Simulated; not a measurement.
# Ca4Au4B2, r2SCAN: a self-consistent calculation at fixed positions

Program: an electronic-structure code (development build), plane waves with its own PAW datasets. The cell is a known structure type with other elements put in, then strained and with its atoms displaced. It was generated, and needn't be a real material.

## Input

Lengths are in Å, energies in eV and positions fractional. Keys for the starting density, mixing and convergence are left out.

```yaml
crystal:
  lattice:
    - [7.397933, -0.113555, 0.033646]
    - [-0.113555, 7.572212, 0.213003]
    - [0.016013, 0.101371, 3.640068]
  atoms:
    - { symbol: Ca, position: [0.196801, 0.650806, 0.529738] }
    - { symbol: Ca, position: [0.29455, 0.175091, 0.610731] }
    - { symbol: Ca, position: [0.856789, 0.311711, 0.591022] }
    - { symbol: Ca, position: [0.698717, 0.818539, 0.462339] }
    - { symbol: Au, position: [0.607658, 0.129709, 0.084335] }
    - { symbol: Au, position: [0.866998, 0.605084, 0.946988] }
    - { symbol: Au, position: [0.335937, 0.858335, 0.022315] }
    - { symbol: Au, position: [0.11053, 0.416837, 0.003642] }
    - { symbol: B, position: [0.017141, 0.055718, 0.965354] }
    - { symbol: B, position: [0.521969, 0.506645, 0.057491] }
kpoints:
  mp_grid: { grid: [3, 3, 5], shift: [0.5, 0.5, 0.0] }
magnetization:
  spin_polarized: false
scf:
  occupations: { method: fermi_dirac, width: 0.0116 }
  lower_state_search: "off"
hamiltonian:
  pseudopotentials: { kind: paw }
  xc: r2scan
basis:
  ecutwfc: 500
```

## Result

- Free energy: -60250.1082 eV per cell, -6025.0108 eV per atom (its zero depends on the PAW datasets)
- Energy extrapolated to zero smearing: -60250.1074 eV per cell
- Valence electrons: 122
- k-points at the start of the run: 23
- Spin: not polarised

Electrons near each atom are the smooth valence density's integral over a sphere (radii in Å: Ca 1.40, Au 1.40, B 1.15). The spheres may overlap, only waves up to 11 Å⁻¹ are summed, and the values aren't ionic charges.

| Atom | Electrons |
|---|---|
| Ca 1 | 8.89 |
| Ca 2 | 8.60 |
| Ca 3 | 8.76 |
| Ca 4 | 8.54 |
| Au 5 | 17.94 |
| Au 6 | 18.24 |
| Au 7 | 17.98 |
| Au 8 | 18.36 |
| B 9 | 2.19 |
| B 10 | 2.06 |

Long-wave Fourier components of the smooth valence density, as its integral over the cell times exp(-iG·r), in electrons:

| h k l | d, Å | Re | Im |
|---|---|---|---|
| 0 1 0 | 7.561 | -6.91 | 1.21 |
| 1 0 0 | 7.395 | 5.72 | -3.75 |
| 1 -1 0 | 5.370 | -37.9 | -0.61 |
| 1 1 0 | 5.207 | -30.1 | -1.62 |
| 0 2 0 | 3.780 | -5.28 | -5.13 |
| 2 0 0 | 3.698 | -16.5 | -0.17 |
| 0 0 1 | 3.636 | 32.0 | 2.58 |
| 1 -2 0 | 3.409 | -9.50 | -5.29 |
| 2 -1 0 | 3.363 | 13.3 | 11.0 |
| 0 1 1 | 3.351 | -3.17 | -7.44 |
| 1 2 0 | 3.325 | 24.5 | 1.76 |
| 2 1 0 | 3.282 | -20.9 | -12.1 |
| 1 0 1 | 3.276 | 3.78 | 8.62 |
| 1 0 -1 | 3.249 | -2.01 | -13.7 |

This state isn't known to be the ground state.
